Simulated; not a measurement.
# W4B4, revPBE with spin-orbit coupling: a self-consistent calculation at fixed positions

Program: an electronic-structure code (development build), plane waves with its own PAW datasets. The cell is a known structure type with other elements put in, at an estimated volume. It was generated, and needn't be a real material.

## Input

Lengths are in Å, energies in eV and positions fractional. Keys for the starting density, mixing and convergence are left out.

```yaml
crystal:
  lattice:
    - [0.0, 3.15372657, 0.0]
    - [3.15372657, 0.0, 0.0]
    - [1.57686379, 1.57686379, -8.61815478]
  atoms:
    - { symbol: W, position: [0.197, 0.197, 0.606], spin: 1, spin_axis: [0.17714, 0.17714, -0.96811] }
    - { symbol: W, position: [0.947, 0.447, 0.106], spin: 1, spin_axis: [0.17714, 0.17714, -0.96811] }
    - { symbol: W, position: [0.553, 0.053, 0.894], spin: 1, spin_axis: [0.17714, 0.17714, -0.96811] }
    - { symbol: W, position: [0.803, 0.803, 0.394], spin: 1, spin_axis: [0.17714, 0.17714, -0.96811] }
    - { symbol: B, position: [0.352, 0.352, 0.296] }
    - { symbol: B, position: [0.102, 0.602, 0.796] }
    - { symbol: B, position: [0.398, 0.898, 0.204] }
    - { symbol: B, position: [0.648, 0.648, 0.704] }
kpoints:
  mp_grid: { grid: [6, 6, 2], shift: [0.0, 0.0, 0.0] }
magnetization:
  noncollinear: true
  spin_orbit: true
scf:
  occupations: { method: gaussian, width: 0.2202 }
hamiltonian:
  pseudopotentials: { kind: paw_fr }
  xc: revpbe
basis:
  ecutwfc: 420
```

## Result

- Free energy: -42303.2536 eV per cell, -5287.9067 eV per atom (its zero depends on the PAW datasets)
- Energy extrapolated to zero smearing: -42303.2301 eV per cell
- Valence electrons: 68
- k-points at the start of the run: 26
- Spin: spinor wavefunctions, with every site's spin moment under 0.01 μB

Electrons near each atom are the smooth valence density's integral over a sphere (radii in Å: W 1.40, B 1.15). The spheres may overlap, only waves up to 11 Å⁻¹ are summed, and the values aren't ionic charges.

| Atom | Electrons |
|---|---|
| W 1 | 12.74 |
| W 2 | 12.74 |
| W 3 | 12.74 |
| W 4 | 12.74 |
| B 5 | 3.44 |
| B 6 | 3.44 |
| B 7 | 3.44 |
| B 8 | 3.44 |

Long-wave Fourier components of the smooth valence density, as its integral over the cell times exp(-iG·r), in electrons:

| h k l | d, Å | Re | Im |
|---|---|---|---|
| 0 0 2 | 4.309 | 2.61 | 0.00 |
| 0 1 1 | 3.102 | 3.25 | 3.25 |
| 1 0 1 | 3.102 | 3.25 | -3.25 |
| 0 1 0 | 3.102 | 3.25 | -3.25 |
| 1 0 0 | 3.102 | 3.25 | 3.25 |
| 0 1 2 | 2.765 | -8.87 | 8.87 |
| 1 0 2 | 2.765 | -8.87 | -8.87 |
| 0 1 -1 | 2.765 | -8.87 | -8.87 |
| 1 0 -1 | 2.765 | -8.87 | 8.87 |
| 0 1 3 | 2.327 | 10.4 | 10.4 |
| 1 0 3 | 2.327 | 10.4 | -10.4 |
| 0 1 -2 | 2.327 | 10.4 | -10.4 |
| 1 0 -2 | 2.327 | 10.4 | 10.4 |
| 1 1 2 | 2.159 | -14.9 | 0.00 |

This state isn't known to be the ground state.
